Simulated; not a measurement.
# Rh3SrB, PBE with spin-orbit coupling: a self-consistent calculation at fixed positions

Program: an electronic-structure code (development build), plane waves with its own PAW datasets. The cell is a known structure type with other elements put in, then strained and with its atoms displaced. It was generated, and needn't be a real material.

## Input

Lengths are in Å, energies in eV and positions fractional. Keys for the starting density, mixing and convergence are left out.

```yaml
crystal:
  lattice:
    - [4.407604, 0.074867, -0.010423]
    - [0.074867, 4.221902, -0.102137]
    - [-0.010423, -0.102137, 4.330414]
  atoms:
    - { symbol: Rh, position: [0.974073, 0.519813, 0.521449], spin: 1, spin_axis: [-0.00241, -0.02358, 0.99972] }
    - { symbol: Rh, position: [0.504708, 0.955725, 0.487217], spin: 1, spin_axis: [-0.00241, -0.02358, 0.99972] }
    - { symbol: Rh, position: [0.494079, 0.520752, 0.014155], spin: 1, spin_axis: [-0.00241, -0.02358, 0.99972] }
    - { symbol: Sr, position: [0.010673, 0.981648, 0.996829] }
    - { symbol: B, position: [0.517446, 0.515622, 0.517054] }
kpoints:
  mp_grid: { grid: [4, 4, 4], shift: [0.0, 0.0, 0.0] }
magnetization:
  noncollinear: true
  spin_orbit: true
scf:
  occupations: { method: gaussian, width: 0.1903 }
hamiltonian:
  pseudopotentials: { kind: paw_fr }
  xc: pbe
basis:
  ecutwfc: 420
```

## Result

- Free energy: -22915.5146 eV per cell, -4583.1029 eV per atom (its zero depends on the PAW datasets)
- Energy extrapolated to zero smearing: -22915.4624 eV per cell
- Valence electrons: 64
- k-points at the start of the run: 64
- Spin: spinor wavefunctions, with every site's spin moment under 0.01 μB

Electrons near each atom are the smooth valence density's integral over a sphere (radii in Å: Rh 1.40, Sr 1.40, B 1.15). The spheres may overlap, only waves up to 11 Å⁻¹ are summed, and the values aren't ionic charges.

| Atom | Electrons |
|---|---|
| Rh 1 | 16.31 |
| Rh 2 | 16.46 |
| Rh 3 | 16.30 |
| Sr 4 | 8.28 |
| B 5 | 3.42 |

Long-wave Fourier components of the smooth valence density, as its integral over the cell times exp(-iG·r), in electrons:

| h k l | d, Å | Re | Im |
|---|---|---|---|
| 1 0 0 | 4.406 | -9.08 | 1.90 |
| 0 0 1 | 4.327 | -8.74 | -0.11 |
| 0 1 0 | 4.216 | -9.14 | 8.04 |
| 1 1 0 | 3.100 | -4.48 | -4.31 |
| 0 1 -1 | 3.094 | -4.53 | -1.18 |
| 1 0 -1 | 3.092 | -4.27 | -6.27 |
| 1 0 1 | 3.082 | -4.80 | 0.24 |
| 1 -1 0 | 2.995 | -4.00 | 1.16 |
| 0 1 1 | 2.950 | -4.20 | -3.83 |
| 1 1 -1 | 2.566 | 30.1 | 3.39 |
| 1 -1 1 | 2.500 | 29.1 | -0.43 |
| 1 1 1 | 2.476 | 28.5 | 1.01 |
| 1 -1 -1 | 2.427 | 26.7 | 1.69 |
| 2 0 0 | 2.203 | 26.0 | 2.08 |

This state isn't known to be the ground state.
